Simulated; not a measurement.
# GeTiCo2, a composed functional: a self-consistent calculation at fixed positions

Program: an electronic-structure code (development build), plane waves with its own PAW datasets. The cell is a known structure type with other elements put in, then strained and with its atoms displaced. It was generated, and needn't be a real material.

## Input

Lengths are in Å, energies in eV and positions fractional. Keys for the starting density, mixing and convergence are left out.

```yaml
crystal:
  lattice:
    - [0.179417, 2.921589, 2.942469]
    - [3.112496, 0.114203, 3.007683]
    - [3.136275, 3.010582, 0.090425]
  atoms:
    - { symbol: Ge, position: [0.960553, 0.997788, 0.020361] }
    - { symbol: Ti, position: [0.472781, 0.471691, 0.535307] }
    - { symbol: Co, position: [0.214601, 0.24808, 0.245377] }
    - { symbol: Co, position: [0.753261, 0.733719, 0.767968] }
kpoints:
  mp_grid: { grid: [6, 5, 5], shift: [0.0, 0.5, 0.5] }
magnetization:
  spin_polarized: false
scf:
  occupations: { method: fermi_dirac, width: 0.1178 }
  lower_state_search: "off"
hamiltonian:
  pseudopotentials: { kind: paw }
  xc:
    exchange: { pbe: { weight: 1.0, kappa: 0.642, mu: 0.1488 } }
    correlation: lyp
basis:
  ecutwfc: 420
```

## Result

- Free energy: -16934.0496 eV per cell, -4233.5124 eV per atom (its zero depends on the PAW datasets)
- Energy extrapolated to zero smearing: -16933.9529 eV per cell
- Valence electrons: 60
- k-points at the start of the run: 76
- Spin: not polarised

Electrons near each atom are the smooth valence density's integral over a sphere (radii in Å: Ge 1.40, Ti 1.40, Co 1.39). The spheres may overlap, only waves up to 11 Å⁻¹ are summed, and the values aren't ionic charges.

| Atom | Electrons |
|---|---|
| Ge 1 | 13.29 |
| Ti 2 | 11.21 |
| Co 3 | 16.98 |
| Co 4 | 16.97 |

Long-wave Fourier components of the smooth valence density, as the integral over the cell of the density times exp(-iG·r), in electrons:

| h k l | d, Å | Re | Im |
|---|---|---|---|
| 1 1 1 | 3.558 | -1.74 | -0.10 |
| 0 0 1 | 3.419 | 4.36 | 0.38 |
| 0 1 0 | 3.382 | 1.24 | -1.35 |
| 1 0 0 | 3.287 | 5.36 | 1.49 |
| 0 1 1 | 3.026 | -8.39 | -1.84 |
| 1 1 0 | 2.927 | -8.67 | 1.03 |
| 1 0 1 | 2.904 | -7.85 | -0.68 |
| 1 1 2 | 2.170 | 33.0 | 1.03 |
| 1 2 1 | 2.160 | 32.7 | 6.24 |
| 2 1 1 | 2.068 | 30.3 | 8.33 |
| 0 1 -1 | 2.055 | 31.3 | 4.90 |
| 1 0 -1 | 2.051 | 30.7 | 7.37 |
| 1 -1 0 | 2.027 | 31.0 | 2.50 |
| 1 2 2 | 1.877 | 5.58 | 0.18 |

This state isn't known to be the ground state. Spin polarisation was switched off, and a magnetic state may lie much lower.
